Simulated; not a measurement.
# Ge4Zr2, PBE: a self-consistent calculation at fixed positions

Program: an electronic-structure code (development build), plane waves with its own PAW datasets. The cell is disordered. It was generated, and needn't be a real material.

## Input

Lengths are in Å, energies in eV and positions fractional. Keys for the starting density, mixing and convergence are left out.

```yaml
crystal:
  lattice:
    - [3.14967, 0.814211, -0.639815]
    - [-0.599043, 5.901379, -0.452151]
    - [0.174419, -0.263907, 5.889174]
  atoms:
    - { symbol: Ge, position: [0.9483, 0.27219, 0.369794] }
    - { symbol: Ge, position: [0.589438, 0.988353, 0.115489] }
    - { symbol: Zr, position: [0.087882, 0.369249, 0.943127] }
    - { symbol: Zr, position: [0.596273, 0.013661, 0.628485] }
    - { symbol: Ge, position: [0.194112, 0.63146, 0.603638] }
    - { symbol: Ge, position: [0.546196, 0.637592, 0.276022] }
kpoints:
  mp_grid: { grid: [6, 3, 3], shift: [0.0, 0.0, 0.5] }
magnetization:
  spin_polarized: false
scf:
  occupations: { method: fermi_dirac }
  lower_state_search: "off"
hamiltonian:
  pseudopotentials: { kind: paw }
  xc: pbe
basis:
  ecutwfc: 420
```

## Result

- Free energy: -25547.1130 eV per cell, -4257.8522 eV per atom (its zero depends on the PAW datasets)
- Energy extrapolated to zero smearing: -25547.0394 eV per cell
- Valence electrons: 80
- k-points at the start of the run: 28
- Spin: not polarised

Electrons near each atom are the smooth valence density's integral over a sphere (radii in Å: Ge 1.40, Zr 1.40). The spheres may overlap, only waves up to 11 Å⁻¹ are summed, and the values aren't ionic charges.

| Atom | Electrons |
|---|---|
| Ge 1 | 13.27 |
| Ge 2 | 13.04 |
| Zr 3 | 10.05 |
| Zr 4 | 10.13 |
| Ge 5 | 13.17 |
| Ge 6 | 13.29 |

Long-wave Fourier components of the smooth valence density, as its integral over the cell times exp(-iG·r), in electrons:

| h k l | d, Å | Re | Im |
|---|---|---|---|
| 0 1 0 | 5.842 | -2.73 | -0.73 |
| 0 0 1 | 5.778 | -8.73 | -11.6 |
| 0 1 -1 | 4.324 | 7.61 | -5.15 |
| 0 1 1 | 3.921 | 4.52 | -4.49 |
| 1 0 0 | 3.230 | -4.99 | 2.23 |
| 1 0 -1 | 3.032 | -18.1 | -4.93 |
| 1 1 0 | 3.017 | -8.65 | -3.00 |
| 1 1 -1 | 2.923 | 6.04 | 2.44 |
| 0 2 0 | 2.921 | 3.14 | -10.2 |
| 0 0 2 | 2.889 | -1.91 | -7.97 |
| 0 2 -1 | 2.716 | 11.5 | 8.48 |
| 0 1 -2 | 2.696 | -13.6 | 6.66 |
| 1 -1 0 | 2.668 | -17.4 | 29.3 |
| 1 0 1 | 2.646 | 6.07 | 11.1 |

This state isn't known to be the ground state.
